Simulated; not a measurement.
# Ba4Cd4As6, r2SCAN: a self-consistent calculation at fixed positions

Program: an electronic-structure code (development build), plane waves with its own PAW datasets. The cell is a known structure type with other elements put in, at an estimated volume. It was generated, and needn't be a real material.

## Input

Lengths are in Å, energies in eV and positions fractional. Keys for the starting density, mixing and convergence are left out.

```yaml
crystal:
  lattice:
    - [0.0, 4.643039, 0.0]
    - [8.697397, -2.32152, 0.0]
    - [-0.979102, 2.32152, -10.337177]
  atoms:
    - { symbol: Ba, position: [0.26447, 0.86579, 0.33685] }
    - { symbol: Ba, position: [0.73553, 0.13421, 0.66315] }
    - { symbol: Ba, position: [0.39784, 0.74057, 0.94489] }
    - { symbol: Ba, position: [0.60216, 0.25943, 0.05511] }
    - { symbol: Cd, position: [0.04105, 0.77106, 0.68896] }
    - { symbol: Cd, position: [0.95895, 0.22894, 0.31104] }
    - { symbol: Cd, position: [0.40899, 0.47165, 0.65367] }
    - { symbol: Cd, position: [0.59101, 0.52835, 0.34633] }
    - { symbol: As, position: [0.08039, 0.03557, 0.87479] }
    - { symbol: As, position: [0.91961, 0.96443, 0.12521] }
    - { symbol: As, position: [0.15526, 0.5065, 0.19598] }
    - { symbol: As, position: [0.84474, 0.4935, 0.80402] }
    - { symbol: As, position: [0.38686, 0.23175, 0.45803] }
    - { symbol: As, position: [0.61314, 0.76825, 0.54197] }
kpoints:
  mp_grid: { grid: [4, 2, 2], shift: [0.5, 0.5, 0.0] }
magnetization:
  spin_polarized: false
scf:
  occupations: { method: fermi_dirac }
  lower_state_search: "off"
hamiltonian:
  pseudopotentials: { kind: paw }
  xc: r2scan
basis:
  ecutwfc: 500
```

## Result

- Free energy: -86131.3892 eV per cell, -6152.2421 eV per atom (its zero depends on the PAW datasets)
- Energy extrapolated to zero smearing: -86131.3864 eV per cell
- Valence electrons: 210
- k-points at the start of the run: 8
- Spin: not polarised

Electrons near each atom are the smooth valence density's integral over a sphere (radii in Å: Ba 1.40, Cd 1.40, As 1.40). The spheres may overlap, only waves up to 11 Å⁻¹ are summed, and the values aren't ionic charges.

| Atom | Electrons |
|---|---|
| Ba 1 | 7.36 |
| Ba 2 | 7.36 |
| Ba 3 | 7.34 |
| Ba 4 | 7.34 |
| Cd 5 | 18.72 |
| Cd 6 | 18.72 |
| Cd 7 | 18.68 |
| Cd 8 | 18.68 |
| As 9 | 13.98 |
| As 10 | 13.98 |
| As 11 | 14.06 |
| As 12 | 14.06 |
| As 13 | 14.09 |
| As 14 | 14.09 |

Long-wave Fourier components of the smooth valence density, as its integral over the cell times exp(-iG·r), in electrons:

| h k l | d, Å | Re | Im |
|---|---|---|---|
| 0 0 1 | 10.337 | -26.6 | 0.00 |
| 0 1 0 | 8.659 | -19.4 | 0.00 |
| 0 1 -1 | 6.969 | 44.6 | 0.00 |
| 0 1 1 | 6.349 | -6.04 | 0.00 |
| 0 0 2 | 5.169 | -30.7 | 0.00 |
| 0 1 -2 | 4.635 | 5.63 | 0.00 |
| 1 0 0 | 4.405 | 10.6 | 0.00 |
| 1 -1 1 | 4.405 | 10.6 | 0.00 |
| 1 0 1 | 4.361 | 33.3 | 0.00 |
| 1 -1 0 | 4.361 | 33.3 | 0.00 |
| 0 2 0 | 4.329 | 9.40 | 0.00 |
| 0 1 2 | 4.265 | 46.3 | 0.00 |
| 0 2 -1 | 4.135 | 34.5 | 0.00 |
| 0 2 1 | 3.865 | 26.9 | 0.00 |

This state isn't known to be the ground state.
